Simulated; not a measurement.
# LuBi2O4Br, Hartree-Fock: a self-consistent calculation at fixed positions

Program: an electronic-structure code (development build), plane waves with its own PAW datasets. The cell matches entry 1526531 of the Crystallography Open Database, at 0.985 times its volume per atom.

## Input

Lengths are in Å, energies in eV and positions fractional. Keys for the starting density, mixing and convergence are left out.

```yaml
crystal:
  lattice:
    - [3.82165, 0.0, 0.0]
    - [0.0, 3.82165, 0.0]
    - [0.0, 0.0, 9.074527]
  atoms:
    - { symbol: Lu, position: [0.0, 0.0, 0.0] }
    - { symbol: Bi, position: [0.5, 0.5, 0.7293] }
    - { symbol: Bi, position: [0.5, 0.5, 0.2707] }
    - { symbol: O, position: [0.5, 0.0, 0.854] }
    - { symbol: O, position: [0.0, 0.5, 0.854] }
    - { symbol: O, position: [0.5, 0.0, 0.146] }
    - { symbol: O, position: [0.0, 0.5, 0.146] }
    - { symbol: Br, position: [0.0, 0.0, 0.5] }
kpoints:
  mp_grid: { grid: [3, 3, 1], shift: [0, 0, 0] }
magnetization:
  spin_polarized: false
scf:
  occupations: { method: fermi_dirac }
hamiltonian:
  pseudopotentials: { kind: paw }
  xc: hf
basis:
  ecutwfc: 420
```

## Result

The hybrid ran on the mesh above. Its free energy and density were then corrected to a 5×5×2 mesh, by adding the change that a PBE run showed between the two meshes.

- Free energy: -44116.3712 eV per cell, -5514.5464 eV per atom (its zero depends on the PAW datasets)
- Valence electrons: 86
- k-points at the start of the run: 3
- Spin: not polarised

Electrons near each atom are the smooth valence density's integral over a sphere (radii in Å: Lu 1.40, Bi 1.40, O 0.95, Br 1.40). The spheres may overlap, only waves up to 11 Å⁻¹ are summed, and the values aren't ionic charges.

| Atom | Electrons |
|---|---|
| Lu 1 | 22.82 |
| Bi 2 | 12.60 |
| Bi 3 | 12.60 |
| O 4 | 5.87 |
| O 5 | 5.87 |
| O 6 | 5.87 |
| O 7 | 5.87 |
| Br 8 | 6.21 |

Long-wave Fourier components of the smooth valence density, as its integral over the cell times exp(-iG·r), in electrons:

| h k l | d, Å | Re | Im |
|---|---|---|---|
| 0 0 1 | 9.075 | 28.0 | 0.00 |
| 0 0 2 | 4.537 | -0.94 | 0.00 |
| 0 1 0 | 3.822 | 4.30 | 0.00 |
| 1 0 0 | 3.822 | 4.30 | 0.00 |
| 0 1 1 | 3.522 | 17.4 | 0.00 |
| 0 1 -1 | 3.522 | 17.4 | 0.00 |
| 1 0 1 | 3.522 | 17.4 | 0.00 |
| 1 0 -1 | 3.522 | 17.4 | 0.00 |
| 0 0 3 | 3.025 | 3.16 | 0.00 |
| 0 1 2 | 2.923 | 34.4 | 0.00 |
| 0 1 -2 | 2.923 | 34.4 | 0.00 |
| 1 0 2 | 2.923 | 34.4 | 0.00 |
| 1 0 -2 | 2.923 | 34.4 | 0.00 |
| 1 1 0 | 2.702 | 15.1 | 0.00 |

This state isn't known to be the ground state.
